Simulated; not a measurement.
# KZn4C3, a composed functional: a self-consistent calculation at fixed positions

Program: an electronic-structure code (development build), plane waves with its own PAW datasets. The cell is a known structure type with other elements put in, at an estimated volume, with no exact symmetry. It was generated, and needn't be a real material.

## Input

Lengths are in Å, energies in eV and positions fractional. Keys for the starting density, mixing and convergence are left out.

```yaml
crystal:
  lattice:
    - [3.71564191, 0.00281676, -0.02013833]
    - [-1.8553816, 3.23899003, 0.00227947]
    - [-0.05835003, -2.18559806, 10.59661608]
  atoms:
    - { symbol: K, position: [0.435695, 0.969092, 0.496772] }
    - { symbol: Zn, position: [0.288219, 0.600583, 0.919091] }
    - { symbol: Zn, position: [0.669897, 0.370357, 0.084541] }
    - { symbol: Zn, position: [0.06789, 0.10601, 0.250173] }
    - { symbol: Zn, position: [0.906255, 0.774987, 0.734027] }
    - { symbol: C, position: [0.261591, 0.504405, 0.71716] }
    - { symbol: C, position: [0.723031, 0.525884, 0.297291] }
    - { symbol: C, position: [0.029035, 0.033119, 0.987504] }
kpoints:
  mp_grid: { grid: [4, 4, 1], shift: [0, 0, 0] }
magnetization:
  spin_polarized: false
scf:
  occupations: { method: fermi_dirac, width: 0.1287 }
hamiltonian:
  pseudopotentials: { kind: paw }
  xc:
    exchange: pbe
    correlation: pbe
    exx: { coeff: 0.48, omega: 0.236 }
basis:
  ecutwfc: 420
```

## Result

The hybrid ran on the mesh above. Its free energy and density were then corrected to a 6×6×2 mesh, by adding the change that a PBE run showed between the two meshes.

- Free energy: -15558.5166 eV per cell, -1944.8146 eV per atom (its zero depends on the PAW datasets)
- Valence electrons: 69
- k-points at the start of the run: 10
- Spin: not polarised

Electrons near each atom are the smooth valence density's integral over a sphere (radii in Å: K 1.40, Zn 1.40, C 1.06). The spheres may overlap, only waves up to 11 Å⁻¹ are summed, and the values aren't ionic charges.

| Atom | Electrons |
|---|---|
| K 1 | 7.90 |
| Zn 2 | 11.45 |
| Zn 3 | 11.29 |
| Zn 4 | 11.42 |
| Zn 5 | 11.48 |
| C 6 | 3.48 |
| C 7 | 3.44 |
| C 8 | 3.46 |

Long-wave Fourier components of the smooth valence density, as its integral over the cell times exp(-iG·r), in electrons:

| h k l | d, Å | Re | Im |
|---|---|---|---|
| 0 0 1 | 10.591 | 12.4 | -0.06 |
| 0 0 2 | 5.295 | -5.76 | -0.91 |
| 0 0 3 | 3.530 | 3.89 | 0.19 |
| 0 1 -1 | 3.225 | 6.24 | 2.45 |
| 1 -1 0 | 3.207 | 6.55 | -5.56 |
| 1 0 0 | 3.205 | 5.73 | -2.21 |
| 0 1 0 | 3.172 | -2.16 | 3.03 |
| 1 0 -1 | 3.168 | -3.00 | -0.77 |
| 1 -1 1 | 3.153 | -2.84 | -1.36 |
| 0 1 -2 | 3.005 | 5.05 | -2.47 |
| 1 -1 -1 | 2.992 | 5.54 | 4.98 |
| 1 0 1 | 2.976 | 5.08 | 0.96 |
| 1 0 -2 | 2.890 | -31.2 | -4.35 |
| 0 1 1 | 2.881 | -30.6 | -8.91 |

This state isn't known to be the ground state.
